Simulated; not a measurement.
# Sb2Te4Sn, PBE: a self-consistent calculation at fixed positions

Program: an electronic-structure code (development build), plane waves with its own PAW datasets. The cell is strained, with displaced atoms. It was generated, and needn't be a real material.

## Input

Lengths are in Å, energies in eV and positions fractional. Keys for the starting density, mixing and convergence are left out.

```yaml
crystal:
  lattice:
    - [4.384295, -0.066443, -0.020075]
    - [-2.249689, 3.875976, 0.028414]
    - [-2.276071, 1.382572, 14.078472]
  atoms:
    - { symbol: Sb, position: [0.449781, 0.511642, 0.296062] }
    - { symbol: Sb, position: [0.629534, 0.433102, 0.689696] }
    - { symbol: Te, position: [0.188622, 0.855765, 0.413035] }
    - { symbol: Te, position: [0.771981, 0.093985, 0.554151] }
    - { symbol: Sn, position: [0.984313, 0.078262, 0.000421] }
    - { symbol: Te, position: [0.322016, 0.710528, 0.852995] }
    - { symbol: Te, position: [0.738169, 0.278876, 0.145463] }
kpoints:
  mp_grid: { grid: [5, 5, 2], shift: [0.5, 0.0, 0.0] }
magnetization:
  spin_polarized: false
scf:
  occupations: { method: cold, width: 0.0155 }
  lower_state_search: "off"
hamiltonian:
  pseudopotentials: { kind: paw }
  xc: pbe
basis:
  ecutwfc: 420
```

## Result

- Free energy: -46912.9693 eV per cell, -6701.8528 eV per atom (its zero depends on the PAW datasets)
- Energy extrapolated to zero smearing: -46912.9691 eV per cell
- Valence electrons: 108
- k-points at the start of the run: 26
- Spin: not polarised

Electrons near each atom are the smooth valence density's integral over a sphere (radii in Å: Sb 1.40, Te 1.40, Sn 1.40). The spheres may overlap, only waves up to 11 Å⁻¹ are summed, and the values aren't ionic charges.

| Atom | Electrons |
|---|---|
| Sb 1 | 12.91 |
| Sb 2 | 12.83 |
| Te 3 | 14.08 |
| Te 4 | 14.04 |
| Sn 5 | 12.02 |
| Te 6 | 14.00 |
| Te 7 | 14.03 |

Long-wave Fourier components of the smooth valence density, as its integral over the cell times exp(-iG·r), in electrons:

| h k l | d, Å | Re | Im |
|---|---|---|---|
| 0 0 1 | 14.061 | -4.99 | -3.25 |
| 0 0 2 | 7.031 | 1.62 | 1.67 |
| 0 0 3 | 4.687 | 1.20 | 0.43 |
| 1 -1 -1 | 3.845 | 5.01 | 12.3 |
| 0 1 0 | 3.822 | -0.02 | -5.57 |
| 1 -1 0 | 3.786 | -8.66 | 4.19 |
| 0 1 1 | 3.785 | -8.55 | -4.94 |
| 1 0 0 | 3.743 | -7.36 | 6.93 |
| 1 0 -1 | 3.702 | 8.64 | 0.33 |
| 1 -1 -2 | 3.637 | -0.20 | 7.74 |
| 0 1 -1 | 3.598 | 3.36 | -4.83 |
| 1 0 1 | 3.537 | 4.04 | -3.67 |
| 0 0 4 | 3.515 | -8.66 | -1.38 |
| 0 1 2 | 3.509 | -0.41 | -2.53 |

This state isn't known to be the ground state.
